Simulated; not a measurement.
# Al2B2O6, a composed functional: a self-consistent calculation at fixed positions

Program: an electronic-structure code (development build), plane waves with its own PAW datasets. The cell matches entry 9011180 of the Crystallography Open Database, at 1.039 times its volume per atom.

## Input

Lengths are in Å, energies in eV and positions fractional. Keys for the starting density, mixing and convergence are left out.

```yaml
crystal:
  lattice:
    - [4.520955, 0.0, 0.0]
    - [-2.260478, 3.915268, 0.0]
    - [-2.260478, 1.305089, 4.640334]
  atoms:
    - { symbol: Al, position: [0.0, 0.0, 0.0] }
    - { symbol: Al, position: [0.5, 0.5, 0.5] }
    - { symbol: B, position: [0.25, 0.75, 0.75] }
    - { symbol: B, position: [0.75, 0.25, 0.25] }
    - { symbol: O, position: [0.94093, 0.75, 0.75] }
    - { symbol: O, position: [0.25, 0.44093, 0.75] }
    - { symbol: O, position: [0.55907, 0.05907, 0.75] }
    - { symbol: O, position: [0.05907, 0.25, 0.25] }
    - { symbol: O, position: [0.75, 0.55907, 0.25] }
    - { symbol: O, position: [0.44093, 0.94093, 0.25] }
kpoints:
  mp_grid: { grid: [3, 3, 3], shift: [0, 0, 0] }
magnetization:
  spin_polarized: false
scf:
  occupations: { method: fermi_dirac }
hamiltonian:
  pseudopotentials: { kind: paw }
  xc:
    exchange: pbe
    correlation: pbe
    exx: { coeff: 0.269, omega: 0.124 }
basis:
  ecutwfc: 420
```

## Result

The hybrid ran on the mesh above. Its free energy and density were then corrected to a 5×5×4 mesh, by adding the change that a PBE run showed between the two meshes.

- Free energy: -4804.1416 eV per cell, -480.4142 eV per atom (its zero depends on the PAW datasets)
- Valence electrons: 48
- k-points at the start of the run: 6
- Spin: not polarised

Electrons near each atom are the smooth valence density's integral over a sphere (radii in Å: Al 1.40, B 1.15, O 0.95). The spheres may overlap, only waves up to 11 Å⁻¹ are summed, and the values aren't ionic charges.

| Atom | Electrons |
|---|---|
| Al 1 | 3.29 |
| Al 2 | 3.29 |
| B 3 | 5.05 |
| B 4 | 5.05 |
| O 5 | 5.98 |
| O 6 | 5.98 |
| O 7 | 5.98 |
| O 8 | 5.98 |
| O 9 | 5.98 |
| O 10 | 5.98 |

Long-wave Fourier components of the smooth valence density, as its integral over the cell times exp(-iG·r), in electrons:

| h k l | d, Å | Re | Im |
|---|---|---|---|
| 0 1 1 | 3.413 | -4.08 | 0.00 |
| 1 0 -1 | 3.413 | -4.08 | 0.00 |
| 1 -1 0 | 3.413 | -4.08 | 0.00 |
| 1 0 1 | 2.601 | 4.33 | 0.00 |
| 0 1 -1 | 2.601 | 4.33 | 0.00 |
| 1 -1 -2 | 2.601 | 4.33 | 0.00 |
| 0 0 2 | 2.320 | -23.6 | 0.00 |
| 1 1 0 | 2.260 | -9.27 | 0.00 |
| 1 -2 -1 | 2.260 | -9.27 | 0.00 |
| 2 -1 -1 | 2.260 | -9.27 | 0.00 |
| 1 1 1 | 2.032 | -16.0 | 0.00 |
| 1 1 -1 | 2.032 | 16.0 | 0.00 |
| 1 -2 0 | 2.032 | -16.0 | 0.00 |
| 1 -2 -2 | 2.032 | 16.0 | 0.00 |

This state isn't known to be the ground state.
